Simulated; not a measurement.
# EuAu3Te, BLYP: a self-consistent calculation at fixed positions

Program: an electronic-structure code (development build), plane waves with its own PAW datasets. The cell is a known structure type with other elements put in, then strained and with its atoms displaced. It was generated, and needn't be a real material.

## Input

Lengths are in Å, energies in eV and positions fractional. Keys for the starting density, mixing and convergence are left out.

```yaml
crystal:
  lattice:
    - [4.881646, 0.012597, 0.045184]
    - [0.012597, 4.919974, 0.044389]
    - [0.045184, 0.044389, 4.889986]
  atoms:
    - { symbol: Eu, position: [0.027005, 0.97184, 0.03372] }
    - { symbol: Au, position: [0.999995, 0.466056, 0.515281] }
    - { symbol: Au, position: [0.499343, 0.002455, 0.515059] }
    - { symbol: Au, position: [0.479482, 0.487562, 0.997809] }
    - { symbol: Te, position: [0.523813, 0.484343, 0.532684] }
kpoints:
  mp_grid: { grid: [4, 4, 4], shift: [0.5, 0.0, 0.0] }
magnetization:
  spin_polarized: false
scf:
  occupations: { method: fermi_dirac }
  lower_state_search: "off"
hamiltonian:
  pseudopotentials: { kind: paw }
  xc: blyp
basis:
  ecutwfc: 420
```

## Result

- Free energy: -55303.7588 eV per cell, -11060.7518 eV per atom (its zero depends on the PAW datasets)
- Energy extrapolated to zero smearing: -55303.5281 eV per cell
- Valence electrons: 90
- k-points at the start of the run: 32
- Spin: not polarised

Electrons near each atom are the smooth valence density's integral over a sphere (radii in Å: Eu 1.40, Au 1.40, Te 1.40). The spheres may overlap, only waves up to 11 Å⁻¹ are summed, and the values aren't ionic charges.

| Atom | Electrons |
|---|---|
| Eu 1 | 14.67 |
| Au 2 | 18.18 |
| Au 3 | 18.12 |
| Au 4 | 18.17 |
| Te 5 | 15.02 |

Long-wave Fourier components of the smooth valence density, as its integral over the cell times exp(-iG·r), in electrons:

| h k l | d, Å | Re | Im |
|---|---|---|---|
| 0 1 0 | 4.919 | -14.9 | -3.71 |
| 0 0 1 | 4.889 | -15.1 | 3.00 |
| 1 0 0 | 4.881 | -15.0 | -2.44 |
| 0 1 1 | 3.499 | 8.14 | 0.27 |
| 1 0 1 | 3.486 | 6.81 | -9.55 |
| 1 1 0 | 3.473 | 8.09 | -0.42 |
| 1 -1 0 | 3.456 | 7.37 | -3.06 |
| 0 1 -1 | 3.437 | 6.23 | 9.31 |
| 1 0 -1 | 3.423 | 8.05 | -0.45 |
| 1 1 1 | 2.867 | 33.7 | 3.02 |
| 1 -1 1 | 2.823 | 32.4 | -4.38 |
| 1 -1 -1 | 2.822 | 33.2 | -0.47 |
| 1 1 -1 | 2.797 | 32.3 | 6.95 |
| 0 2 0 | 2.460 | 42.6 | 9.35 |

This state isn't known to be the ground state.
